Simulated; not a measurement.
# Se4Cl4Hg6, a composed functional: a self-consistent calculation at fixed positions

Program: an electronic-structure code (development build), plane waves with its own PAW datasets. The cell is a slab in vacuum. It was generated, and needn't be a real material.

## Input

Lengths are in Å, energies in eV and positions fractional. Keys for the starting density, mixing and convergence are left out.

```yaml
crystal:
  lattice:
    - [7.610365, 0.0, 0.0]
    - [-2.570594, 7.186671, 0.0]
    - [0.0, 0.0, 22.15424345]
  atoms:
    - { symbol: Se, position: [0.464274, 0.443907, 0.40972198] }
    - { symbol: Se, position: [0.209633, 0.707374, 0.51225259] }
    - { symbol: Se, position: [0.631675, 0.179522, 0.5471638] }
    - { symbol: Se, position: [0.934609, 0.876161, 0.39048429] }
    - { symbol: Cl, position: [0.6979, 0.730563, 0.55307964] }
    - { symbol: Cl, position: [0.457325, 0.943043, 0.38367368] }
    - { symbol: Cl, position: [0.174817, 0.185452, 0.53033753] }
    - { symbol: Cl, position: [0.905107, 0.414086, 0.39315776] }
    - { symbol: Hg, position: [0.817929, 0.090408, 0.61632633] }
    - { symbol: Hg, position: [0.339861, 0.505729, 0.58233094] }
    - { symbol: Hg, position: [0.203097, 0.17138, 0.40504036] }
    - { symbol: Hg, position: [0.926806, 0.489593, 0.51083236] }
    - { symbol: Hg, position: [0.115259, 0.858, 0.59644369] }
    - { symbol: Hg, position: [0.760847, 0.016583, 0.4666774] }
kpoints:
  mp_grid: { grid: [3, 3, 1], shift: [0.0, 0.0, 0.0] }
magnetization:
  spin_polarized: false
scf:
  occupations: { method: fermi_dirac, width: 0.0273 }
  lower_state_search: "off"
hamiltonian:
  pseudopotentials: { kind: paw }
  xc: { exchange: b88, correlation: vwn5 }
efield:
  axis: 3
  dipole_correction: true
  amplitude: 0.002
basis:
  ecutwfc: 420
```

## Result

- Free energy: -110187.0617 eV per cell, -7870.5044 eV per atom (its zero depends on the PAW datasets)
- Energy extrapolated to zero smearing: -110187.0397 eV per cell
- Valence electrons: 212
- k-points at the start of the run: 5
- Spin: not polarised

Electrons near each atom are the smooth valence density's integral over a sphere (radii in Å: Se 1.40, Cl 1.28, Hg 1.40). The spheres may overlap, only waves up to 11 Å⁻¹ are summed, and the values aren't ionic charges.

| Atom | Electrons |
|---|---|
| Se 1 | 14.82 |
| Se 2 | 15.27 |
| Se 3 | 15.10 |
| Se 4 | 14.86 |
| Cl 5 | 6.21 |
| Cl 6 | 6.09 |
| Cl 7 | 6.24 |
| Cl 8 | 6.13 |
| Hg 9 | 18.60 |
| Hg 10 | 18.49 |
| Hg 11 | 18.68 |
| Hg 12 | 18.71 |
| Hg 13 | 18.58 |
| Hg 14 | 18.57 |

Long-wave Fourier components of the smooth valence density, as its integral over the cell times exp(-iG·r), in electrons:

| h k l | d, Å | Re | Im |
|---|---|---|---|
| 0 0 1 | 22.154 | -184 | 2.14 |
| 0 0 2 | 11.077 | 113 | -5.68 |
| 0 0 3 | 7.385 | -30.9 | 11.0 |
| 0 1 0 | 7.187 | 18.5 | -8.40 |
| 1 0 0 | 7.166 | 27.0 | -0.54 |
| 0 1 1 | 6.836 | -18.0 | 6.73 |
| 0 1 -1 | 6.836 | -6.18 | 6.82 |
| 1 0 1 | 6.818 | -25.8 | 3.05 |
| 1 0 -1 | 6.818 | -19.8 | -3.27 |
| 1 -1 0 | 6.231 | 5.35 | 13.2 |
| 0 1 2 | 6.029 | 7.77 | -0.28 |
| 0 1 -2 | 6.029 | -14.0 | -4.85 |
| 1 0 2 | 6.017 | 15.4 | -1.66 |
| 1 0 -2 | 6.017 | 10.0 | 6.61 |

This state isn't known to be the ground state.
